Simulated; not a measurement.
# LiPb, a composed functional: a self-consistent calculation at fixed positions

Program: an electronic-structure code (development build), plane waves with its own PAW datasets. The cell is a known structure type with other elements put in, at an estimated volume. It was generated, and needn't be a real material.

## Input

Lengths are in Å, energies in eV and positions fractional. Keys for the starting density, mixing and convergence are left out.

```yaml
crystal:
  lattice:
    - [3.48418, 0.0, 0.0]
    - [0.0, 3.48418, 0.0]
    - [0.0, 0.0, 3.48418]
  atoms:
    - { symbol: Li, position: [0.0, 0.0, 0.0] }
    - { symbol: Pb, position: [0.5, 0.5, 0.5] }
kpoints:
  mp_grid: { grid: [3, 3, 3], shift: [0, 0, 0] }
magnetization:
  spin_polarized: false
scf:
  occupations: { method: fermi_dirac }
hamiltonian:
  pseudopotentials: { kind: paw }
  xc: { preset: r2scan0, exx: 0.198 }
basis:
  ecutwfc: 500
```

## Result

The hybrid ran on the mesh above. Its free energy and density were then corrected to a 5×5×5 mesh, by adding the change that an r2SCAN run showed between the two meshes.

- Free energy: -12124.3951 eV per cell, -6062.1976 eV per atom (its zero depends on the PAW datasets)
- Valence electrons: 17
- k-points at the start of the run: 4
- Spin: not polarised

Electrons near each atom are the smooth valence density's integral over a sphere (radii in Å: Li 1.40, Pb 1.40). The spheres may overlap, only waves up to 11 Å⁻¹ are summed, and the values aren't ionic charges.

| Atom | Electrons |
|---|---|
| Li 1 | 2.63 |
| Pb 2 | 12.03 |

Long-wave Fourier components of the smooth valence density, as its integral over the cell times exp(-iG·r), in electrons:

| h k l | d, Å | Re | Im |
|---|---|---|---|
| 0 0 1 | 3.484 | -6.66 | 0.00 |
| 0 1 0 | 3.484 | -6.66 | 0.00 |
| 1 0 0 | 3.484 | -6.66 | 0.00 |
| 0 1 1 | 2.464 | 7.49 | 0.00 |
| 0 1 -1 | 2.464 | 7.49 | 0.00 |
| 1 0 1 | 2.464 | 7.49 | 0.00 |
| 1 0 -1 | 2.464 | 7.49 | 0.00 |
| 1 1 0 | 2.464 | 7.49 | 0.00 |
| 1 -1 0 | 2.464 | 7.49 | 0.00 |
| 1 1 1 | 2.012 | -2.77 | 0.00 |
| 1 1 -1 | 2.012 | -2.77 | 0.00 |
| 1 -1 1 | 2.012 | -2.77 | 0.00 |
| 1 -1 -1 | 2.012 | -2.77 | 0.00 |
| 0 0 2 | 1.742 | 4.68 | 0.00 |

A later search on this cell and these settings reached a state 16 meV per atom lower, so the state above isn't the ground state.
